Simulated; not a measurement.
# Sb6Au2, r2SCAN: a self-consistent calculation at fixed positions

Program: an electronic-structure code (development build), plane waves with its own PAW datasets. The cell is a known structure type with other elements put in, then strained and with its atoms displaced. It was generated, and needn't be a real material.

## Input

Lengths are in Å, energies in eV and positions fractional. Keys for the starting density, mixing and convergence are left out.

```yaml
crystal:
  lattice:
    - [6.052294, -0.077947, 0.039177]
    - [-0.077947, 6.058757, -0.049054]
    - [0.039177, -0.049054, 6.072617]
  atoms:
    - { symbol: Sb, position: [0.270291, 0.010236, 0.461765] }
    - { symbol: Sb, position: [0.46531, 0.756145, 0.009105] }
    - { symbol: Sb, position: [0.760565, 0.011257, 0.449062] }
    - { symbol: Sb, position: [0.517415, 0.272481, 0.975127] }
    - { symbol: Sb, position: [0.000998, 0.508611, 0.771438] }
    - { symbol: Sb, position: [0.997402, 0.508488, 0.277127] }
    - { symbol: Au, position: [0.992066, 0.977228, 0.034602] }
    - { symbol: Au, position: [0.483457, 0.526523, 0.538985] }
kpoints:
  mp_grid: { grid: [3, 3, 3], shift: [0.0, 0.0, 0.5] }
magnetization:
  spin_polarized: false
scf:
  occupations: { method: gaussian, width: 0.0169 }
  lower_state_search: "off"
hamiltonian:
  pseudopotentials: { kind: paw }
  xc: r2scan
basis:
  ecutwfc: 500
```

## Result

- Free energy: -65317.7781 eV per cell, -8164.7223 eV per atom (its zero depends on the PAW datasets)
- Energy extrapolated to zero smearing: -65317.7774 eV per cell
- Valence electrons: 128
- k-points at the start of the run: 14
- Spin: not polarised

Electrons near each atom are the smooth valence density's integral over a sphere (radii in Å: Sb 1.40, Au 1.40). The spheres may overlap, only waves up to 11 Å⁻¹ are summed, and the values aren't ionic charges.

| Atom | Electrons |
|---|---|
| Sb 1 | 12.90 |
| Sb 2 | 12.90 |
| Sb 3 | 12.92 |
| Sb 4 | 12.89 |
| Sb 5 | 12.88 |
| Sb 6 | 12.88 |
| Au 7 | 17.71 |
| Au 8 | 17.68 |

Long-wave Fourier components of the smooth valence density, as its integral over the cell times exp(-iG·r), in electrons:

| h k l | d, Å | Re | Im |
|---|---|---|---|
| 0 0 1 | 6.072 | 0.49 | -5.29 |
| 0 1 0 | 6.057 | -1.29 | 4.93 |
| 1 0 0 | 6.050 | -0.31 | -2.06 |
| 1 -1 0 | 4.336 | 3.59 | 0.95 |
| 0 1 -1 | 4.323 | 4.65 | 14.6 |
| 1 0 1 | 4.313 | 8.55 | -6.60 |
| 1 0 -1 | 4.259 | 5.88 | 8.83 |
| 0 1 1 | 4.254 | 8.18 | -11.9 |
| 1 1 0 | 4.227 | 11.2 | 2.92 |
| 1 -1 1 | 3.563 | 0.81 | -4.12 |
| 1 -1 -1 | 3.495 | -2.22 | -5.13 |
| 1 1 -1 | 3.473 | 5.67 | 2.51 |
| 1 1 1 | 3.465 | 4.16 | 3.82 |
| 0 0 2 | 3.036 | 36.7 | 5.86 |

This state isn't known to be the ground state.
